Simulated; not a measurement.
# Tm4Pd4Pb2, r2SCAN: a self-consistent calculation at fixed positions

Program: an electronic-structure code (development build), plane waves with its own PAW datasets. The cell is a known structure type with other elements put in, at an estimated volume. It was generated, and needn't be a real material.

## Input

Lengths are in Å, energies in eV and positions fractional. Keys for the starting density, mixing and convergence are left out.

```yaml
crystal:
  lattice:
    - [7.548079, 0.0, 0.0]
    - [0.0, 7.548079, 0.0]
    - [0.0, 0.0, 3.592065]
  atoms:
    - { symbol: Tm, position: [0.1744, 0.6744, 0.5] }
    - { symbol: Tm, position: [0.3256, 0.1744, 0.5] }
    - { symbol: Tm, position: [0.8256, 0.3256, 0.5] }
    - { symbol: Tm, position: [0.6744, 0.8256, 0.5] }
    - { symbol: Pd, position: [0.3763, 0.8763, 0.0] }
    - { symbol: Pd, position: [0.1237, 0.3763, 0.0] }
    - { symbol: Pd, position: [0.6237, 0.1237, 0.0] }
    - { symbol: Pd, position: [0.8763, 0.6237, 0.0] }
    - { symbol: Pb, position: [0.0, 0.0, 0.0] }
    - { symbol: Pb, position: [0.5, 0.5, 0.0] }
kpoints:
  mp_grid: { grid: [3, 3, 5], shift: [0.5, 0.5, 0.5] }
magnetization:
  spin_polarized: false
scf:
  occupations: { method: methfessel_paxton, width: 0.0104 }
hamiltonian:
  pseudopotentials: { kind: paw }
  xc: r2scan
basis:
  ecutwfc: 500
```

## Result

- Free energy: -103479.5533 eV per cell, -10347.9553 eV per atom (its zero depends on the PAW datasets)
- Energy extrapolated to zero smearing: -103479.5536 eV per cell
- Valence electrons: 192
- k-points at the start of the run: 23 (the crystal's symmetry wasn't imposed)
- Spin: not polarised

Electrons near each atom are the smooth valence density's integral over a sphere (radii in Å: Tm 1.40, Pd 1.40, Pb 1.40). The spheres may overlap, only waves up to 11 Å⁻¹ are summed, and the values aren't ionic charges.

| Atom | Electrons |
|---|---|
| Tm 1 | 20.98 |
| Tm 2 | 20.98 |
| Tm 3 | 20.98 |
| Tm 4 | 20.98 |
| Pd 5 | 17.48 |
| Pd 6 | 17.48 |
| Pd 7 | 17.48 |
| Pd 8 | 17.48 |
| Pb 9 | 12.18 |
| Pb 10 | 12.18 |

Long-wave Fourier components of the smooth valence density, as its integral over the cell times exp(-iG·r), in electrons:

| h k l | d, Å | Re | Im |
|---|---|---|---|
| 1 1 0 | 5.337 | -25.9 | 0.00 |
| 1 -1 0 | 5.337 | -25.9 | 0.00 |
| 0 2 0 | 3.774 | -21.8 | 0.00 |
| 2 0 0 | 3.774 | -21.8 | 0.00 |
| 0 0 1 | 3.592 | 1.54 | -0.01 |
| 1 2 0 | 3.376 | -12.9 | 0.00 |
| 1 -2 0 | 3.376 | 12.9 | 0.00 |
| 2 1 0 | 3.376 | 12.9 | 0.00 |
| 2 -1 0 | 3.376 | -12.9 | 0.00 |
| 1 1 1 | 2.980 | 4.42 | 0.01 |
| 1 1 -1 | 2.980 | 4.42 | -0.01 |
| 1 -1 1 | 2.980 | 4.42 | 0.01 |
| 1 -1 -1 | 2.980 | 4.42 | -0.01 |
| 2 2 0 | 2.669 | 33.0 | 0.00 |

This state isn't known to be the ground state.
